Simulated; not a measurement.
# Ni8Sm4, r2SCAN: a self-consistent calculation at fixed positions

Program: an electronic-structure code (development build), plane waves with its own PAW datasets. The cell matches entry 1522577 of the Crystallography Open Database, at 1.037 times its volume per atom.

## Input

Lengths are in Å, energies in eV and positions fractional. Keys for the starting density, mixing and convergence are left out.

```yaml
crystal:
  lattice:
    - [0.0, 7.3084715, 7.3084715]
    - [3.65423575, 0.0, 3.65423575]
    - [3.65423575, 3.65423575, 0.0]
  atoms:
    - { symbol: Ni, position: [0.3125, 0.625, 0.625] }
    - { symbol: Ni, position: [0.8125, 0.625, 0.625] }
    - { symbol: Ni, position: [0.0625, 0.625, 0.625] }
    - { symbol: Ni, position: [0.5625, 0.625, 0.625] }
    - { symbol: Ni, position: [0.3125, 0.625, 0.125] }
    - { symbol: Ni, position: [0.8125, 0.625, 0.125] }
    - { symbol: Ni, position: [0.3125, 0.125, 0.625] }
    - { symbol: Ni, position: [0.8125, 0.125, 0.625] }
    - { symbol: Sm, position: [0.0, 0.0, 0.0] }
    - { symbol: Sm, position: [0.5, 0.0, 0.0] }
    - { symbol: Sm, position: [0.125, 0.25, 0.25] }
    - { symbol: Sm, position: [0.625, 0.25, 0.25] }
kpoints:
  mp_grid: { grid: [2, 4, 4], shift: [0.5, 0.0, 0.0] }
magnetization:
  spin_polarized: true
scf:
  occupations: { method: fermi_dirac }
hamiltonian:
  pseudopotentials: { kind: paw }
  xc: r2scan
basis:
  ecutwfc: 500
```

## Result

- Free energy: -79797.8308 eV per cell, -6649.8192 eV per atom (its zero depends on the PAW datasets)
- Energy extrapolated to zero smearing: -79797.5574 eV per cell
- Valence electrons: 208
- k-points at the start of the run: 16 (the crystal's symmetry wasn't imposed)
- Spin: collinear

Electrons near each atom are the smooth valence density's integral over a sphere (radii in Å: Ni 1.38, Sm 1.40). The spheres may overlap, only waves up to 11 Å⁻¹ are summed, and the values aren't ionic charges. The spin moments are the program's own, from other spheres that don't overlap.

| Atom | Electrons | Spin moment, μB |
|---|---|---|
| Ni 1 | 17.69 | -0.27 |
| Ni 2 | 17.69 | -0.27 |
| Ni 3 | 17.68 | -0.30 |
| Ni 4 | 17.68 | -0.30 |
| Ni 5 | 17.69 | -0.28 |
| Ni 6 | 17.69 | -0.28 |
| Ni 7 | 17.69 | -0.29 |
| Ni 8 | 17.69 | -0.29 |
| Sm 9 | 13.91 | 5.60 |
| Sm 10 | 13.91 | 5.60 |
| Sm 11 | 13.91 | 5.60 |
| Sm 12 | 13.91 | 5.60 |

Long-wave Fourier components of the smooth valence density, as its integral over the cell times exp(-iG·r), in electrons:

| h k l | d, Å | Re | Im |
|---|---|---|---|
| 0 0 1 | 4.220 | -21.3 | 21.3 |
| 0 1 0 | 4.220 | -21.3 | 21.3 |
| 2 0 0 | 4.220 | -21.3 | 21.3 |
| 2 1 1 | 4.220 | -21.3 | -21.3 |
| 0 1 -1 | 2.584 | 29.6 | 0.00 |
| 2 0 -1 | 2.584 | 29.6 | 0.00 |
| 2 1 2 | 2.584 | 29.5 | 0.00 |
| 2 2 1 | 2.584 | 29.6 | 0.00 |
| 2 -1 0 | 2.584 | 29.6 | 0.00 |
| 4 1 1 | 2.584 | 29.6 | 0.00 |
| 0 1 2 | 2.204 | 44.0 | 44.0 |
| 0 2 1 | 2.204 | 44.0 | 44.0 |
| 2 0 2 | 2.204 | 44.0 | 44.0 |
| 2 1 -1 | 2.204 | 44.0 | -44.0 |

This state isn't known to be the ground state. An open f shell has many self-consistent states, and a run often ends in a higher one.
